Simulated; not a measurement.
# Li2SnCd, a composed functional: a self-consistent calculation at fixed positions

Program: an electronic-structure code (development build), plane waves with its own PAW datasets. The cell is a known structure type with other elements put in, at an estimated volume. It was generated, and needn't be a real material.

## Input

Lengths are in Å, energies in eV and positions fractional. Keys for the starting density, mixing and convergence are left out.

```yaml
crystal:
  lattice:
    - [0.0, 3.51594, 3.51594]
    - [3.51594, 0.0, 3.51594]
    - [3.51594, 3.51594, 0.0]
  atoms:
    - { symbol: Li, position: [0.25, 0.25, 0.25] }
    - { symbol: Li, position: [0.75, 0.75, 0.75] }
    - { symbol: Sn, position: [0.0, 0.0, 0.0] }
    - { symbol: Cd, position: [0.5, 0.5, 0.5] }
kpoints:
  mp_grid: { grid: [5, 5, 5], shift: [0.0, 0.0, 0.0] }
magnetization:
  spin_polarized: false
scf:
  occupations: { method: fermi_dirac }
  lower_state_search: "off"
hamiltonian:
  pseudopotentials: { kind: paw }
  xc: { exchange: { pbe: 0.6, b88: 0.4 }, correlation: pbe }
basis:
  ecutwfc: 420
```

## Result

- Free energy: -14705.0368 eV per cell, -3676.2592 eV per atom (its zero depends on the PAW datasets)
- Energy extrapolated to zero smearing: -14705.0031 eV per cell
- Valence electrons: 40
- k-points at the start of the run: 10
- Spin: not polarised

Electrons near each atom are the smooth valence density's integral over a sphere (radii in Å: Li 1.40, Sn 1.40, Cd 1.40). The spheres may overlap, only waves up to 11 Å⁻¹ are summed, and the values aren't ionic charges.

| Atom | Electrons |
|---|---|
| Li 1 | 2.57 |
| Li 2 | 2.57 |
| Sn 3 | 12.15 |
| Cd 4 | 18.64 |

Long-wave Fourier components of the smooth valence density, as the integral over the cell of the density times exp(-iG·r), in electrons:

| h k l | d, Å | Re | Im |
|---|---|---|---|
| 0 0 1 | 4.060 | -5.71 | 0.00 |
| 0 1 0 | 4.060 | -5.71 | 0.00 |
| 1 0 0 | 4.060 | -5.71 | 0.00 |
| 1 1 1 | 4.060 | -5.71 | 0.00 |
| 0 1 1 | 3.516 | 20.0 | 0.00 |
| 1 0 1 | 3.516 | 20.0 | 0.00 |
| 1 1 0 | 3.516 | 20.0 | 0.00 |
| 0 1 -1 | 2.486 | 21.6 | 0.00 |
| 1 0 -1 | 2.486 | 21.6 | 0.00 |
| 1 1 2 | 2.486 | 21.6 | 0.00 |
| 1 2 1 | 2.486 | 21.6 | 0.00 |
| 1 -1 0 | 2.486 | 21.6 | 0.00 |
| 2 1 1 | 2.486 | 21.6 | 0.00 |
| 1 1 -1 | 2.120 | -4.29 | 0.00 |

This state isn't known to be the ground state.
